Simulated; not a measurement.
# Pd2Bi4, a composed functional: a self-consistent calculation at fixed positions

Program: an electronic-structure code (development build), plane waves with its own PAW datasets. The cell is a known structure type with other elements put in, then strained and with its atoms displaced. It was generated, and needn't be a real material.

## Input

Lengths are in Å, energies in eV and positions fractional. Keys for the starting density, mixing and convergence are left out.

```yaml
crystal:
  lattice:
    - [-0.000335, 3.99017, -0.004355]
    - [6.319731, -1.995615, 0.016532]
    - [1.024854, 0.005745, -5.378563]
  atoms:
    - { symbol: Pd, position: [0.235144, 0.463281, 0.640138] }
    - { symbol: Pd, position: [0.767385, 0.540114, 0.347691] }
    - { symbol: Bi, position: [0.427783, 0.834702, 0.303579] }
    - { symbol: Bi, position: [0.577125, 0.1727, 0.695091] }
    - { symbol: Bi, position: [0.16228, 0.32023, 0.175508] }
    - { symbol: Bi, position: [0.853802, 0.682295, 0.82133] }
kpoints:
  mp_grid: { grid: [3, 2, 2], shift: [0, 0, 0] }
magnetization:
  spin_polarized: false
scf:
  occupations: { method: fermi_dirac }
hamiltonian:
  pseudopotentials: { kind: paw }
  xc: { preset: r2scan0, exx: 0.112 }
basis:
  ecutwfc: 500
```

## Result

The hybrid ran on the mesh above. Its free energy and density were then corrected to a 5×3×4 mesh, by adding the change that an r2SCAN run showed between the two meshes.

- Free energy: -63610.1656 eV per cell, -10601.6943 eV per atom (its zero depends on the PAW datasets)
- Valence electrons: 96
- k-points at the start of the run: 8
- Spin: not polarised

Electrons near each atom are the smooth valence density's integral over a sphere (radii in Å: Pd 1.40, Bi 1.40). The spheres may overlap, only waves up to 11 Å⁻¹ are summed, and the values aren't ionic charges.

| Atom | Electrons |
|---|---|
| Pd 1 | 17.82 |
| Pd 2 | 17.81 |
| Bi 3 | 12.93 |
| Bi 4 | 12.94 |
| Bi 5 | 12.91 |
| Bi 6 | 12.91 |

Long-wave Fourier components of the smooth valence density, as its integral over the cell times exp(-iG·r), in electrons:

| h k l | d, Å | Re | Im |
|---|---|---|---|
| 0 1 0 | 6.211 | -29.6 | 0.13 |
| 0 0 1 | 5.381 | -16.4 | -0.65 |
| 0 1 1 | 4.499 | 15.5 | 0.31 |
| 1 -1 0 | 3.800 | -2.43 | -0.54 |
| 1 0 0 | 3.798 | -3.62 | -0.31 |
| 0 1 -1 | 3.739 | 3.84 | -0.22 |
| 1 0 1 | 3.192 | 7.57 | 0.90 |
| 1 -1 -1 | 3.187 | 3.94 | -0.14 |
| 0 2 0 | 3.105 | 2.13 | 0.11 |
| 1 -1 1 | 3.027 | 8.11 | -1.21 |
| 1 0 -1 | 3.021 | 7.15 | -0.25 |
| 0 2 1 | 2.935 | 0.37 | -1.03 |
| 1 -2 0 | 2.874 | -22.1 | 0.44 |
| 1 1 0 | 2.872 | -23.0 | 1.03 |

This state isn't known to be the ground state.
